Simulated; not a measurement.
# SrZrO3, Hartree-Fock: a self-consistent calculation at fixed positions

Program: an electronic-structure code (development build), plane waves with its own PAW datasets. The cell is strained, with displaced atoms. It was generated, and needn't be a real material.

## Input

Lengths are in Å, energies in eV and positions fractional. Keys for the starting density, mixing and convergence are left out.

```yaml
crystal:
  lattice:
    - [4.09764, -0.010825, -0.009373]
    - [-0.010825, 4.117433, -0.010097]
    - [-0.009373, -0.010097, 4.117651]
  atoms:
    - { symbol: Sr, position: [0.998065, 0.962739, 0.003649] }
    - { symbol: Zr, position: [0.480194, 0.479139, 0.524466] }
    - { symbol: O, position: [0.537662, 0.472955, 0.993846] }
    - { symbol: O, position: [0.000904, 0.507284, 0.543738] }
    - { symbol: O, position: [0.470217, 0.954768, 0.482302] }
kpoints:
  mp_grid: { grid: [3, 3, 3], shift: [0, 0, 0] }
magnetization:
  spin_polarized: false
scf:
  occupations: { method: fermi_dirac }
hamiltonian:
  pseudopotentials: { kind: paw }
  xc: hf
basis:
  ecutwfc: 420
```

## Result

The hybrid ran on the mesh above. Its free energy and density were then corrected to a 5×5×5 mesh, by adding the change that a PBE run showed between the two meshes.

- Free energy: -9328.3838 eV per cell, -1865.6768 eV per atom (its zero depends on the PAW datasets)
- Valence electrons: 40
- k-points at the start of the run: 14
- Spin: not polarised

Electrons near each atom are the smooth valence density's integral over a sphere (radii in Å: Sr 1.40, Zr 1.40, O 0.95). The spheres may overlap, only waves up to 11 Å⁻¹ are summed, and the values aren't ionic charges.

| Atom | Electrons |
|---|---|
| Sr 1 | 7.91 |
| Zr 2 | 10.51 |
| O 3 | 5.92 |
| O 4 | 5.93 |
| O 5 | 5.92 |

Long-wave Fourier components of the smooth valence density, as its integral over the cell times exp(-iG·r), in electrons:

| h k l | d, Å | Re | Im |
|---|---|---|---|
| 0 0 1 | 4.118 | -6.52 | 2.12 |
| 0 1 0 | 4.117 | -7.08 | 1.32 |
| 1 0 0 | 4.098 | -6.52 | -0.64 |
| 0 1 -1 | 2.919 | 5.03 | 2.36 |
| 1 -1 0 | 2.912 | 4.93 | -2.57 |
| 1 0 -1 | 2.911 | 5.50 | 2.08 |
| 0 1 1 | 2.904 | 5.51 | -3.40 |
| 1 0 1 | 2.898 | 5.41 | 3.34 |
| 1 1 0 | 2.897 | 5.54 | 0.33 |
| 1 -1 1 | 2.378 | 10.2 | -2.35 |
| 1 -1 -1 | 2.377 | 9.95 | -2.56 |
| 1 1 -1 | 2.377 | 10.5 | 0.97 |
| 1 1 1 | 2.362 | 9.64 | 1.06 |
| 0 0 2 | 2.059 | 14.8 | -1.82 |

This state isn't known to be the ground state.
